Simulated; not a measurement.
# Cd4O6, PBE: a self-consistent calculation at fixed positions

Program: an electronic-structure code (development build), plane waves with its own PAW datasets. The cell is a known structure type with other elements put in, at an estimated volume. It was generated, and needn't be a real material.

## Input

Lengths are in Å, energies in eV and positions fractional. Keys for the starting density, mixing and convergence are left out.

```yaml
crystal:
  lattice:
    - [2.675374, 4.633883, 0.0]
    - [-2.675374, 4.633883, 0.0]
    - [0.0, -3.089255, 4.716568]
  atoms:
    - { symbol: Cd, position: [0.35731, 0.35731, 0.07193] }
    - { symbol: Cd, position: [0.14269, 0.14269, 0.42807] }
    - { symbol: Cd, position: [0.64269, 0.64269, 0.92807] }
    - { symbol: Cd, position: [0.85731, 0.85731, 0.57193] }
    - { symbol: O, position: [0.548, 0.952, 0.75] }
    - { symbol: O, position: [0.25, 0.548, 0.75] }
    - { symbol: O, position: [0.952, 0.25, 0.75] }
    - { symbol: O, position: [0.452, 0.048, 0.25] }
    - { symbol: O, position: [0.75, 0.452, 0.25] }
    - { symbol: O, position: [0.048, 0.75, 0.25] }
kpoints:
  mp_grid: { grid: [4, 4, 4], shift: [0.0, 0.0, 0.0] }
magnetization:
  spin_polarized: false
scf:
  occupations: { method: fermi_dirac }
  lower_state_search: "off"
hamiltonian:
  pseudopotentials: { kind: paw }
  xc: pbe
basis:
  ecutwfc: 420
```

## Result

- Free energy: -36410.4969 eV per cell, -3641.0497 eV per atom (its zero depends on the PAW datasets)
- Energy extrapolated to zero smearing: -36410.3165 eV per cell
- Valence electrons: 116
- k-points at the start of the run: 13
- Spin: not polarised

Electrons near each atom are the smooth valence density's integral over a sphere (radii in Å: Cd 1.40, O 0.95). The spheres may overlap, only waves up to 11 Å⁻¹ are summed, and the values aren't ionic charges.

| Atom | Electrons |
|---|---|
| Cd 1 | 19.20 |
| Cd 2 | 19.20 |
| Cd 3 | 19.20 |
| Cd 4 | 19.20 |
| O 5 | 5.63 |
| O 6 | 5.63 |
| O 7 | 5.63 |
| O 8 | 5.63 |
| O 9 | 5.63 |
| O 10 | 5.63 |

Long-wave Fourier components of the smooth valence density, as its integral over the cell times exp(-iG·r), in electrons:

| h k l | d, Å | Re | Im |
|---|---|---|---|
| 0 1 -1 | 3.876 | -17.7 | 0.00 |
| 1 1 0 | 3.876 | -17.7 | 0.00 |
| 1 0 -1 | 3.876 | -17.7 | 0.00 |
| 0 1 1 | 2.812 | -42.8 | 0.00 |
| 1 0 1 | 2.812 | -42.8 | 0.00 |
| 1 1 -2 | 2.812 | -42.8 | 0.00 |
| 1 2 -1 | 2.675 | 37.9 | 0.00 |
| 1 -1 0 | 2.675 | 37.9 | 0.00 |
| 2 1 -1 | 2.675 | 37.9 | 0.00 |
| 0 0 2 | 2.358 | 5.61 | 0.00 |
| 1 2 0 | 2.327 | -17.9 | 0.00 |
| 1 2 -2 | 2.327 | 17.9 | 0.00 |
| 1 -1 1 | 2.327 | -17.9 | 0.00 |
| 1 -1 -1 | 2.327 | 17.9 | 0.00 |

This state isn't known to be the ground state.
